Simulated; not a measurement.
# Sn2B4O12Mg2, r2SCAN: a self-consistent calculation at fixed positions

Program: an electronic-structure code (development build), plane waves with its own PAW datasets. The cell is disordered. It was generated, and needn't be a real material.

## Input

Lengths are in Å, energies in eV and positions fractional. Keys for the starting density, mixing and convergence are left out.

```yaml
crystal:
  lattice:
    - [4.812071, 0.725351, -0.827588]
    - [0.867378, 6.235612, -0.399868]
    - [-0.791383, 0.340245, 7.190003]
  atoms:
    - { symbol: Sn, position: [0.490542, 0.50485, 0.308426] }
    - { symbol: Sn, position: [0.068998, 0.741218, 0.961755] }
    - { symbol: B, position: [0.178603, 0.334277, 0.471412] }
    - { symbol: B, position: [0.746381, 0.586453, 0.084149] }
    - { symbol: B, position: [0.661352, 0.951844, 0.398839] }
    - { symbol: B, position: [0.832147, 0.179447, 0.199447] }
    - { symbol: O, position: [0.49868, 0.880149, 0.131678] }
    - { symbol: O, position: [0.024683, 0.85902, 0.271469] }
    - { symbol: O, position: [0.457908, 0.17657, 0.008922] }
    - { symbol: O, position: [0.498148, 0.429152, 0.909172] }
    - { symbol: O, position: [0.439478, 0.082808, 0.65445] }
    - { symbol: O, position: [0.481269, 0.917581, 0.874343] }
    - { symbol: O, position: [0.87523, 0.969319, 0.671271] }
    - { symbol: O, position: [0.916315, 0.631238, 0.360636] }
    - { symbol: O, position: [0.937988, 0.132871, 0.484314] }
    - { symbol: O, position: [0.138875, 0.089901, 0.032571] }
    - { symbol: O, position: [0.132213, 0.374054, 0.093199] }
    - { symbol: O, position: [0.746601, 0.682447, 0.5651] }
    - { symbol: Mg, position: [0.296284, 0.682875, 0.633264] }
    - { symbol: Mg, position: [0.897112, 0.347384, 0.760951] }
kpoints:
  mp_grid: { grid: [4, 3, 3], shift: [0.0, 0.0, 0.0] }
magnetization:
  spin_polarized: false
scf:
  occupations: { method: methfessel_paxton, width: 0.0172 }
  lower_state_search: "off"
hamiltonian:
  pseudopotentials: { kind: paw }
  xc: r2scan
basis:
  ecutwfc: 500
```

## Result

- Free energy: -23332.4780 eV per cell, -1166.6239 eV per atom (its zero depends on the PAW datasets)
- Energy extrapolated to zero smearing: -23332.4780 eV per cell
- Valence electrons: 132
- k-points at the start of the run: 19
- Spin: not polarised

Electrons near each atom are the smooth valence density's integral over a sphere (radii in Å: Sn 1.40, B 1.15, O 0.95, Mg 1.40). The spheres may overlap, only waves up to 11 Å⁻¹ are summed, and the values aren't ionic charges.

| Atom | Electrons |
|---|---|
| Sn 1 | 12.22 |
| Sn 2 | 12.13 |
| B 3 | 2.21 |
| B 4 | 2.37 |
| B 5 | 2.09 |
| B 6 | 2.18 |
| O 7 | 5.48 |
| O 8 | 5.52 |
| O 9 | 5.36 |
| O 10 | 5.49 |
| O 11 | 5.35 |
| O 12 | 5.40 |
| O 13 | 5.49 |
| O 14 | 5.55 |
| O 15 | 5.48 |
| O 16 | 5.48 |
| O 17 | 5.53 |
| O 18 | 5.54 |
| Mg 19 | 8.83 |
| Mg 20 | 8.70 |

Long-wave Fourier components of the smooth valence density, as the integral over the cell of the density times exp(-iG·r), in electrons:

| h k l | d, Å | Re | Im |
|---|---|---|---|
| 0 0 1 | 6.972 | 7.93 | 1.46 |
| 0 1 0 | 6.030 | -2.46 | 10.7 |
| 0 1 1 | 4.677 | 6.90 | 2.89 |
| 1 0 0 | 4.551 | 3.44 | -3.65 |
| 0 1 -1 | 4.453 | 1.20 | -11.6 |
| 1 0 -1 | 4.388 | -1.85 | -15.1 |
| 1 1 0 | 4.284 | 5.73 | 2.63 |
| 1 1 -1 | 4.066 | -10.6 | 3.42 |
| 0 0 2 | 3.486 | 4.90 | -3.86 |
| 1 0 1 | 3.414 | -3.59 | -11.6 |
| 1 1 1 | 3.340 | -3.79 | 1.11 |
| 1 0 -2 | 3.216 | 10.6 | -8.66 |
| 1 -1 0 | 3.209 | 1.02 | -3.01 |
| 1 -1 -1 | 3.188 | -3.83 | 5.69 |

This state isn't known to be the ground state.
